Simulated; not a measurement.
# Cd3Sn4C, PBE: a self-consistent calculation at fixed positions

Program: an electronic-structure code (development build), plane waves with its own PAW datasets. The cell is a crystal's, with a point defect. It was generated, and needn't be a real material.

## Input

Lengths are in Å, energies in eV and positions fractional. Keys for the starting density, mixing and convergence are left out.

```yaml
crystal:
  lattice:
    - [4.876112, 0.002251, -0.007163]
    - [0.002251, 4.871283, 0.019385]
    - [-0.012261, 0.033181, 8.329864]
  atoms:
    - { symbol: Cd, position: [0.486792, 0.517424, 0.986178] }
    - { symbol: Cd, position: [0.491846, 0.503125, 0.505809] }
    - { symbol: Sn, position: [0.977524, 0.513502, 0.251767] }
    - { symbol: Sn, position: [0.985392, 0.510386, 0.753143] }
    - { symbol: Sn, position: [0.504039, 0.968378, 0.263183] }
    - { symbol: Sn, position: [0.473511, 0.992532, 0.731186] }
    - { symbol: C, position: [0.004454, 0.004789, 0.996888] }
    - { symbol: Cd, position: [0.965139, 0.026162, 0.502202] }
kpoints:
  mp_grid: { grid: [4, 4, 2], shift: [0.5, 0.5, 0.0] }
magnetization:
  spin_polarized: false
scf:
  occupations: { method: fermi_dirac }
hamiltonian:
  pseudopotentials: { kind: paw }
  xc: pbe
total_charge: 1
basis:
  ecutwfc: 420
```

## Result

- Free energy: -49115.6168 eV per cell, -6139.4521 eV per atom (its zero depends on the PAW datasets)
- Energy extrapolated to zero smearing: -49115.5369 eV per cell
- Valence electrons: 119
- k-points at the start of the run: 16
- Spin: not polarised

Electrons near each atom are the smooth valence density's integral over a sphere (radii in Å: Cd 1.40, Sn 1.40, C 1.06). The spheres may overlap, only waves up to 11 Å⁻¹ are summed, and the values aren't ionic charges.

| Atom | Electrons |
|---|---|
| Cd 1 | 18.57 |
| Cd 2 | 18.67 |
| Sn 3 | 12.00 |
| Sn 4 | 12.02 |
| Sn 5 | 12.02 |
| Sn 6 | 12.04 |
| C 7 | 2.95 |
| Cd 8 | 18.68 |

Long-wave Fourier components of the smooth valence density, as its integral over the cell times exp(-iG·r), in electrons:

| h k l | d, Å | Re | Im |
|---|---|---|---|
| 0 0 1 | 8.330 | -17.6 | 2.60 |
| 1 0 0 | 4.876 | -14.0 | 2.33 |
| 0 1 0 | 4.871 | -13.9 | 3.65 |
| 0 1 1 | 4.220 | -13.2 | 2.20 |
| 1 0 -1 | 4.213 | -13.0 | -2.43 |
| 1 0 1 | 4.203 | -7.90 | -5.35 |
| 0 1 -1 | 4.190 | -16.4 | 5.28 |
| 0 0 2 | 4.165 | 10.3 | 1.19 |
| 1 1 0 | 3.448 | 10.6 | -3.51 |
| 1 -1 0 | 3.445 | 9.54 | 6.81 |
| 1 -1 -1 | 3.192 | -11.2 | -5.28 |
| 1 1 1 | 3.190 | -9.93 | 0.67 |
| 1 1 -1 | 3.182 | -10.1 | -3.42 |
| 0 1 2 | 3.178 | -11.5 | -6.70 |

This state isn't known to be the ground state.
